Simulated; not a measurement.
# P2SmNi2, LDA +U with spin-orbit coupling: a self-consistent calculation at fixed positions

Program: an electronic-structure code (development build), plane waves with its own PAW datasets. The cell is a known structure type with other elements put in, at an estimated volume. It was generated, and needn't be a real material.

## Input

Lengths are in Å, energies in eV and positions fractional. Keys for the starting density, mixing and convergence are left out.

```yaml
crystal:
  lattice:
    - [0.0, 3.933487, 0.0]
    - [3.933487, 0.0, 0.0]
    - [1.966744, 1.966744, -4.727646]
  atoms:
    - { symbol: P, position: [0.376, 0.376, 0.248] }
    - { symbol: P, position: [0.624, 0.624, 0.752] }
    - { symbol: Sm, position: [0.0, 0.0, 0.0] }
    - { symbol: Ni, position: [0.75, 0.25, 0.5] }
    - { symbol: Ni, position: [0.25, 0.75, 0.5] }
kpoints:
  mp_grid: { grid: [5, 5, 4], shift: [0.0, 0.0, 0.0] }
magnetization:
  noncollinear: true
  spin_orbit: true
scf:
  occupations: { method: fermi_dirac }
hamiltonian:
  pseudopotentials: { kind: paw_fr }
  xc: lda
  hubbard:
    projectors: all-electron-ortho-atomic
    sites: [{ species: Ni, l: d, u_eff: 1.54 }]
basis:
  ecutwfc: 420
```

## Result

- Free energy: -21056.6925 eV per cell, -4211.3385 eV per atom (its zero depends on the PAW datasets)
- Energy extrapolated to zero smearing: -21056.5011 eV per cell
- Valence electrons: 62
- k-points at the start of the run: 33
- Spin: spinor wavefunctions, with every site's spin moment under 0.01 μB

Electrons near each atom are the smooth valence density's integral over a sphere (radii in Å: P 1.39, Sm 1.40, Ni 1.38). The spheres may overlap, only waves up to 11 Å⁻¹ are summed, and the values aren't ionic charges.

| Atom | Electrons |
|---|---|
| P 1 | 4.90 |
| P 2 | 4.90 |
| Sm 3 | 13.80 |
| Ni 4 | 18.10 |
| Ni 5 | 18.10 |

Eigenvalues of the Hubbard occupation matrices (spin and orbital together):

- Ni 4 3d: 0.88 0.88 0.88 0.88 0.88 0.88 0.91 0.91 0.93 0.93
- Ni 5 3d: 0.88 0.88 0.88 0.88 0.88 0.88 0.91 0.91 0.93 0.93

Long-wave Fourier components of the smooth valence density, as its integral over the cell times exp(-iG·r), in electrons:

| h k l | d, Å | Re | Im |
|---|---|---|---|
| 0 0 1 | 4.728 | -19.7 | 0.00 |
| 0 1 0 | 3.632 | 6.71 | 0.00 |
| 0 1 1 | 3.632 | 6.71 | 0.00 |
| 1 0 0 | 3.632 | 6.71 | 0.00 |
| 1 0 1 | 3.632 | 6.71 | 0.00 |
| 1 1 1 | 2.781 | -15.4 | 0.00 |
| 1 -1 0 | 2.781 | -15.4 | 0.00 |
| 0 1 -1 | 2.460 | 8.31 | 0.00 |
| 1 0 -1 | 2.460 | 8.31 | 0.00 |
| 0 1 2 | 2.460 | 8.31 | 0.00 |
| 1 0 2 | 2.460 | 8.31 | 0.00 |
| 1 1 0 | 2.397 | 30.7 | 0.00 |
| 1 -1 1 | 2.397 | 30.7 | 0.00 |
| 1 -1 -1 | 2.397 | 30.7 | 0.00 |

A later search on this cell and these settings reached a state 642 meV per atom lower, so the state above isn't the ground state. An open f shell has many self-consistent states, and a run often ends in a higher one.
